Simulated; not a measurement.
# Cd5Lu2, a composed functional: a self-consistent calculation at fixed positions

Program: an electronic-structure code (development build), plane waves with its own PAW datasets. The cell is a crystal's, with a point defect. It was generated, and needn't be a real material.

## Input

Lengths are in Å, energies in eV and positions fractional. Keys for the starting density, mixing and convergence are left out.

```yaml
crystal:
  lattice:
    - [3.809183, 5.383301, 0.013412]
    - [3.586286, -5.231976, 0.040944]
    - [-0.036321, 0.012489, -4.956261]
  atoms:
    - { symbol: Cd, position: [0.358233, 0.141473, 0.763146] }
    - { symbol: Cd, position: [0.647418, 0.8566, 0.286526] }
    - { symbol: Cd, position: [0.14674, 0.328808, 0.217663] }
    - { symbol: Cd, position: [0.883689, 0.659649, 0.789167] }
    - { symbol: Lu, position: [0.354234, 0.613839, 0.763315] }
    - { symbol: Lu, position: [0.600001, 0.327753, 0.360993] }
    - { symbol: Cd, position: [0.81508, 0.20704, 0.756404] }
kpoints:
  mp_grid: { grid: [2, 2, 3], shift: [0, 0, 0] }
magnetization:
  spin_polarized: false
scf:
  occupations: { method: fermi_dirac }
hamiltonian:
  pseudopotentials: { kind: paw }
  xc: { exchange: pbe, correlation: pbe, exx: { coeff: 0.176 } }
basis:
  ecutwfc: 420
```

## Result

The hybrid ran on the mesh above. Its free energy and density were then corrected to a 3×3×4 mesh, by adding the change that a PBE run showed between the two meshes.

- Free energy: -70742.8562 eV per cell, -10106.1223 eV per atom (its zero depends on the PAW datasets)
- Valence electrons: 150
- k-points at the start of the run: 8
- Spin: not polarised

Electrons near each atom are the smooth valence density's integral over a sphere (radii in Å: Cd 1.40, Lu 1.40). The spheres may overlap, only waves up to 11 Å⁻¹ are summed, and the values aren't ionic charges.

| Atom | Electrons |
|---|---|
| Cd 1 | 18.87 |
| Cd 2 | 18.72 |
| Cd 3 | 18.75 |
| Cd 4 | 18.71 |
| Lu 5 | 22.72 |
| Lu 6 | 22.90 |
| Cd 7 | 18.82 |

Long-wave Fourier components of the smooth valence density, as its integral over the cell times exp(-iG·r), in electrons:

| h k l | d, Å | Re | Im |
|---|---|---|---|
| 1 0 0 | 6.185 | -22.5 | 9.94 |
| 0 1 0 | 5.949 | -18.2 | -22.8 |
| 1 -1 0 | 5.304 | 0.23 | 9.52 |
| 0 0 1 | 4.956 | -6.16 | 22.1 |
| 1 0 -1 | 3.885 | 3.74 | -19.6 |
| 1 0 1 | 3.850 | 27.0 | -4.05 |
| 0 1 -1 | 3.836 | 12.8 | 12.2 |
| 0 1 1 | 3.780 | -13.0 | 4.11 |
| 1 1 0 | 3.695 | -9.20 | 12.2 |
| 1 -1 1 | 3.631 | 16.6 | -6.48 |
| 1 -1 -1 | 3.611 | -11.8 | 23.7 |
| 2 -1 0 | 3.243 | 13.6 | -8.54 |
| 1 -2 0 | 3.139 | 15.8 | -10.8 |
| 2 0 0 | 3.093 | -17.3 | 10.8 |

This state isn't known to be the ground state.
